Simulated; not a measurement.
# Li3PO, PBE: a self-consistent calculation at fixed positions

Program: an electronic-structure code (development build), plane waves with its own PAW datasets. The cell is a known structure type with other elements put in, at an estimated volume. It was generated, and needn't be a real material.

## Input

Lengths are in Å, energies in eV and positions fractional. Keys for the starting density, mixing and convergence are left out.

```yaml
crystal:
  lattice:
    - [3.749318, 0.0, 0.0]
    - [0.0, 3.749318, 0.0]
    - [0.0, 0.0, 3.749318]
  atoms:
    - { symbol: Li, position: [0.5, 0.0, 0.0] }
    - { symbol: Li, position: [0.0, 0.5, 0.0] }
    - { symbol: Li, position: [0.0, 0.0, 0.5] }
    - { symbol: P, position: [0.5, 0.5, 0.5] }
    - { symbol: O, position: [0.0, 0.0, 0.0] }
kpoints:
  mp_grid: { grid: [5, 5, 5], shift: [0.0, 0.0, 0.0] }
magnetization:
  spin_polarized: false
scf:
  occupations: { method: cold, width: 0.0414 }
  lower_state_search: "off"
hamiltonian:
  pseudopotentials: { kind: paw }
  xc: pbe
basis:
  ecutwfc: 420
```

## Result

- Free energy: -1939.2962 eV per cell, -387.8592 eV per atom (its zero depends on the PAW datasets)
- Energy extrapolated to zero smearing: -1939.2954 eV per cell
- Valence electrons: 20
- k-points at the start of the run: 10
- Spin: not polarised

Electrons near each atom are the smooth valence density's integral over a sphere (radii in Å: Li 1.40, P 1.39, O 0.95). The spheres may overlap, only waves up to 11 Å⁻¹ are summed, and the values aren't ionic charges.

| Atom | Electrons |
|---|---|
| Li 1 | 3.75 |
| Li 2 | 3.75 |
| Li 3 | 3.75 |
| P 4 | 4.21 |
| O 5 | 5.68 |

Long-wave Fourier components of the smooth valence density, as its integral over the cell times exp(-iG·r), in electrons:

| h k l | d, Å | Re | Im |
|---|---|---|---|
| 0 0 1 | 3.749 | 4.67 | 0.00 |
| 0 1 0 | 3.749 | 4.67 | 0.00 |
| 1 0 0 | 3.749 | 4.67 | 0.00 |
| 0 1 1 | 2.651 | 3.65 | 0.00 |
| 0 1 -1 | 2.651 | 3.65 | 0.00 |
| 1 0 1 | 2.651 | 3.65 | 0.00 |
| 1 0 -1 | 2.651 | 3.65 | 0.00 |
| 1 1 0 | 2.651 | 3.65 | 0.00 |
| 1 -1 0 | 2.651 | 3.65 | 0.00 |
| 1 1 1 | 2.165 | -1.86 | 0.00 |
| 1 1 -1 | 2.165 | -1.86 | 0.00 |
| 1 -1 1 | 2.165 | -1.86 | 0.00 |
| 1 -1 -1 | 2.165 | -1.86 | 0.00 |
| 0 0 2 | 1.875 | 7.22 | 0.00 |

This state isn't known to be the ground state.
